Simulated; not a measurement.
# Br2Lu2O4H8, r2SCAN: a self-consistent calculation at fixed positions

Program: an electronic-structure code (development build), plane waves with its own PAW datasets. The cell is a known structure type with other elements put in, then strained and with its atoms displaced. It was generated, and needn't be a real material.

## Input

Lengths are in Å, energies in eV and positions fractional. Keys for the starting density, mixing and convergence are left out.

```yaml
crystal:
  lattice:
    - [5.479438, 0.179388, 0.101066]
    - [2.932635, 6.173771, -0.104072]
    - [1.117913, 2.714469, 5.810547]
  atoms:
    - { symbol: Br, position: [0.259857, 0.121097, 0.232289] }
    - { symbol: Br, position: [0.740339, 0.873963, 0.763302] }
    - { symbol: Lu, position: [0.304847, 0.377256, 0.485897] }
    - { symbol: Lu, position: [0.693329, 0.619661, 0.517691] }
    - { symbol: O, position: [0.984511, 0.720165, 0.294946] }
    - { symbol: O, position: [0.008622, 0.285163, 0.701429] }
    - { symbol: O, position: [0.61161, 0.480629, 0.296417] }
    - { symbol: O, position: [0.388347, 0.519733, 0.707211] }
    - { symbol: H, position: [0.978259, 0.861902, 0.315074] }
    - { symbol: H, position: [0.021745, 0.136004, 0.688623] }
    - { symbol: H, position: [0.810717, 0.367911, 0.301478] }
    - { symbol: H, position: [0.199637, 0.626972, 0.694972] }
    - { symbol: H, position: [0.582592, 0.616802, 0.141456] }
    - { symbol: H, position: [0.420197, 0.371411, 0.862645] }
    - { symbol: H, position: [0.963381, 0.778886, 0.128989] }
    - { symbol: H, position: [0.033553, 0.222942, 0.875436] }
kpoints:
  mp_grid: { grid: [4, 3, 3], shift: [0.5, 0.5, 0.5] }
magnetization:
  spin_polarized: false
scf:
  occupations: { method: fermi_dirac, width: 0.0122 }
  lower_state_search: "off"
hamiltonian:
  pseudopotentials: { kind: paw }
  xc: r2scan
basis:
  ecutwfc: 500
```

## Result

- Free energy: -37474.8118 eV per cell, -2342.1757 eV per atom (its zero depends on the PAW datasets)
- Energy extrapolated to zero smearing: -37474.8110 eV per cell
- Valence electrons: 96
- k-points at the start of the run: 18
- Spin: not polarised

Electrons near each atom are the smooth valence density's integral over a sphere (radii in Å: Br 1.40, Lu 1.40, O 0.95, H 0.66). The spheres may overlap, only waves up to 11 Å⁻¹ are summed, and the values aren't ionic charges.

| Atom | Electrons |
|---|---|
| Br 1 | 6.10 |
| Br 2 | 6.11 |
| Lu 3 | 23.41 |
| Lu 4 | 23.45 |
| O 5 | 6.09 |
| O 6 | 6.06 |
| O 7 | 6.08 |
| O 8 | 6.10 |
| H 9 | 0.92 |
| H 10 | 0.91 |
| H 11 | 0.95 |
| H 12 | 1.09 |
| H 13 | 0.93 |
| H 14 | 0.85 |
| H 15 | 1.00 |
| H 16 | 0.89 |

Long-wave Fourier components of the smooth valence density, as its integral over the cell times exp(-iG·r), in electrons:

| h k l | d, Å | Re | Im |
|---|---|---|---|
| 0 0 1 | 5.856 | -48.3 | 0.49 |
| 0 1 0 | 5.581 | -38.0 | -0.21 |
| 0 1 1 | 5.194 | 35.3 | -0.38 |
| 1 0 0 | 4.874 | -10.4 | 0.14 |
| 1 1 0 | 4.804 | -16.6 | -0.40 |
| 1 1 1 | 4.558 | 15.4 | 0.14 |
| 1 0 1 | 3.751 | 9.02 | -0.33 |
| 1 0 -1 | 3.743 | 14.5 | 0.15 |
| 0 1 -1 | 3.421 | 28.6 | 0.77 |
| 1 2 1 | 3.345 | -28.6 | -0.52 |
| 1 1 -1 | 3.214 | 9.86 | 0.36 |
| 0 1 2 | 3.157 | -18.9 | -0.18 |
| 1 -1 0 | 3.085 | 41.4 | -0.20 |
| 1 2 0 | 3.032 | 8.55 | 0.75 |

This state isn't known to be the ground state.
